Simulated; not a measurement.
# PdCoF6, LDA +U: a self-consistent calculation at fixed positions

Program: an electronic-structure code (development build), plane waves with its own PAW datasets. The cell is a known structure type with other elements put in, then strained and with its atoms displaced. It was generated, and needn't be a real material.

## Input

Lengths are in Å, energies in eV and positions fractional. Keys for the starting density, mixing and convergence are left out.

```yaml
crystal:
  lattice:
    - [4.906668, 0.082063, 0.004835]
    - [-2.382266, 4.209894, -0.046317]
    - [-0.042928, -2.880616, 4.563476]
  atoms:
    - { symbol: Pd, position: [0.946173, 0.992525, 0.98212], spin: 1.0 }
    - { symbol: Co, position: [0.526144, 0.987846, 0.482391], spin: 3.0 }
    - { symbol: F, position: [0.228175, 0.866056, 0.748676] }
    - { symbol: F, position: [0.887613, 0.135162, 0.745883] }
    - { symbol: F, position: [0.701452, 0.529472, 0.771539] }
    - { symbol: F, position: [0.844906, 0.162086, 0.305977] }
    - { symbol: F, position: [0.083193, 0.866858, 0.273176] }
    - { symbol: F, position: [0.346315, 0.454721, 0.25228] }
kpoints:
  mp_grid: { grid: [5, 5, 4], shift: [0.0, 0.5, 0.5] }
magnetization:
  spin_polarized: true
scf:
  occupations: { method: fermi_dirac }
  lower_state_search: "off"
hamiltonian:
  pseudopotentials: { kind: paw }
  xc: lda
  hubbard:
    projectors: all-electron-ortho-atomic
    sites:
      - { species: Co, l: d, u_eff: 5.21 }
      - { species: Pd, l: d, u_eff: 2.32 }
basis:
  ecutwfc: 420
```

## Result

- Free energy: -16658.2030 eV per cell, -2082.2754 eV per atom (its zero depends on the PAW datasets)
- Energy extrapolated to zero smearing: -16658.2026 eV per cell
- Valence electrons: 77
- k-points at the start of the run: 50
- Spin: collinear
- Total spin moment of the cell: about 3.0 μB

Electrons near each atom are the smooth valence density's integral over a sphere (radii in Å: Pd 1.40, Co 1.39, F 0.96). The spheres may overlap, only waves up to 11 Å⁻¹ are summed, and the values aren't ionic charges. The spin moments are the program's own, from other spheres that don't overlap.

| Atom | Electrons | Spin moment, μB |
|---|---|---|
| Pd 1 | 19.22 | 0.03 |
| Co 2 | 16.84 | 2.49 |
| F 3 | 6.65 | 0.02 |
| F 4 | 6.80 | 0.04 |
| F 5 | 6.93 | 0.01 |
| F 6 | 6.83 | 0.04 |
| F 7 | 6.62 | 0.03 |
| F 8 | 6.73 | 0.04 |

Long-wave Fourier components of the smooth valence density, as its integral over the cell times exp(-iG·r), in electrons:

| h k l | d, Å | Re | Im |
|---|---|---|---|
| 0 0 1 | 4.534 | -2.64 | 0.35 |
| 1 0 0 | 4.099 | 8.00 | 7.38 |
| 0 1 -1 | 4.079 | 0.31 | -0.03 |
| 1 -1 0 | 3.988 | 1.97 | 6.57 |
| 1 0 -1 | 3.655 | 29.9 | 0.07 |
| 1 -1 1 | 3.585 | 32.6 | -3.15 |
| 0 1 0 | 3.570 | 29.2 | 0.42 |
| 0 1 -2 | 2.682 | 18.0 | -4.32 |
| 1 0 1 | 2.659 | 13.1 | 2.38 |
| 1 -1 -1 | 2.624 | 15.8 | 0.03 |
| 1 1 -1 | 2.489 | 3.82 | 0.81 |
| 2 -1 0 | 2.452 | 8.29 | 2.30 |
| 1 -2 1 | 2.418 | 9.61 | 2.12 |
| 1 0 -2 | 2.309 | -4.13 | 3.29 |

This state isn't known to be the ground state.
